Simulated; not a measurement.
# K2Cr2F12Cs4, r2SCAN: a self-consistent calculation at fixed positions

Program: an electronic-structure code (development build), plane waves with its own PAW datasets. The cell is strained, with displaced atoms. It was generated, and needn't be a real material.

## Input

Lengths are in Å, energies in eV and positions fractional. Keys for the starting density, mixing and convergence are left out.

```yaml
crystal:
  lattice:
    - [-4.533825, -0.026396, 4.492592]
    - [4.564473, -0.105367, 4.523241]
    - [-0.078971, 8.976199, -0.131763]
  atoms:
    - { symbol: K, position: [0.989485, 0.998396, 0.499034] }
    - { symbol: K, position: [0.504275, 0.495627, 0.002458] }
    - { symbol: Cr, position: [0.999311, 0.998958, 0.00198], spin: 3.0 }
    - { symbol: Cr, position: [0.507023, 0.501514, 0.497745], spin: -3.0 }
    - { symbol: F, position: [0.278657, 0.711825, 0.503678] }
    - { symbol: F, position: [0.783112, 0.221923, 0.002359] }
    - { symbol: F, position: [0.002638, 0.993893, 0.217152] }
    - { symbol: F, position: [0.497536, 0.505317, 0.712744] }
    - { symbol: F, position: [0.209134, 0.784298, 0.9993] }
    - { symbol: F, position: [0.715111, 0.282566, 0.499757] }
    - { symbol: F, position: [0.997056, 0.997324, 0.781449] }
    - { symbol: F, position: [0.504321, 0.503232, 0.28623] }
    - { symbol: F, position: [0.215396, 0.210465, 0.999287] }
    - { symbol: F, position: [0.713303, 0.710953, 0.501218] }
    - { symbol: F, position: [0.282863, 0.282965, 0.498945] }
    - { symbol: F, position: [0.782736, 0.787104, 0.996963] }
    - { symbol: Cs, position: [0.001832, 0.495613, 0.254329] }
    - { symbol: Cs, position: [0.503831, 0.004702, 0.754843] }
    - { symbol: Cs, position: [0.00589, 0.507161, 0.753052] }
    - { symbol: Cs, position: [0.507518, 0.00778, 0.251312] }
kpoints:
  mp_grid: { grid: [3, 3, 2], shift: [0.0, 0.5, 0.5] }
magnetization:
  spin_polarized: true
scf:
  occupations: { method: fermi_dirac }
hamiltonian:
  pseudopotentials: { kind: paw }
  xc: r2scan
basis:
  ecutwfc: 500
```

## Result

- Free energy: -42339.5688 eV per cell, -2116.9784 eV per atom (its zero depends on the PAW datasets)
- Energy extrapolated to zero smearing: -42339.5688 eV per cell
- Valence electrons: 166
- k-points at the start of the run: 9
- Spin: collinear
- Total spin moment of the cell: about 0.0 μB

Electrons near each atom are the smooth valence density's integral over a sphere (radii in Å: K 1.40, Cr 1.40, F 0.96, Cs 1.40). The spheres may overlap, only waves up to 11 Å⁻¹ are summed, and the values aren't ionic charges. The spin moments are the program's own, from other spheres that don't overlap.

| Atom | Electrons | Spin moment, μB |
|---|---|---|
| K 1 | 7.89 | 0.00 |
| K 2 | 7.89 | 0.00 |
| Cr 3 | 13.93 | 2.42 |
| Cr 4 | 14.05 | -2.37 |
| F 5 | 6.73 | -0.01 |
| F 6 | 6.73 | 0.01 |
| F 7 | 6.74 | 0.02 |
| F 8 | 6.74 | -0.02 |
| F 9 | 6.74 | 0.01 |
| F 10 | 6.74 | -0.01 |
| F 11 | 6.73 | 0.01 |
| F 12 | 6.76 | -0.02 |
| F 13 | 6.74 | 0.02 |
| F 14 | 6.76 | -0.02 |
| F 15 | 6.73 | -0.01 |
| F 16 | 6.75 | 0.02 |
| Cs 17 | 6.69 | 0.00 |
| Cs 18 | 6.69 | 0.00 |
| Cs 19 | 6.69 | 0.00 |
| Cs 20 | 6.69 | 0.00 |

Long-wave Fourier components of the smooth valence density, as its integral over the cell times exp(-iG·r), in electrons:

| h k l | d, Å | Re | Im |
|---|---|---|---|
| 0 0 1 | 8.972 | -0.30 | -0.24 |
| 0 1 0 | 6.423 | -0.15 | 0.24 |
| 1 0 0 | 6.382 | 0.36 | 1.52 |
| 0 1 -1 | 5.306 | 27.7 | -0.32 |
| 1 0 -1 | 5.222 | 25.5 | -0.62 |
| 1 0 1 | 5.180 | 26.4 | -0.44 |
| 0 1 1 | 5.143 | 25.6 | -0.10 |
| 1 -1 0 | 4.549 | 42.3 | -0.99 |
| 1 1 0 | 4.506 | 42.6 | 1.15 |
| 0 0 2 | 4.486 | 42.4 | 0.51 |
| 1 -1 1 | 4.086 | -0.86 | -1.22 |
| 1 1 -1 | 4.075 | 0.18 | 0.66 |
| 1 -1 -1 | 4.029 | 0.08 | -0.58 |
| 1 1 1 | 3.981 | -0.89 | -0.29 |

This state isn't known to be the ground state.
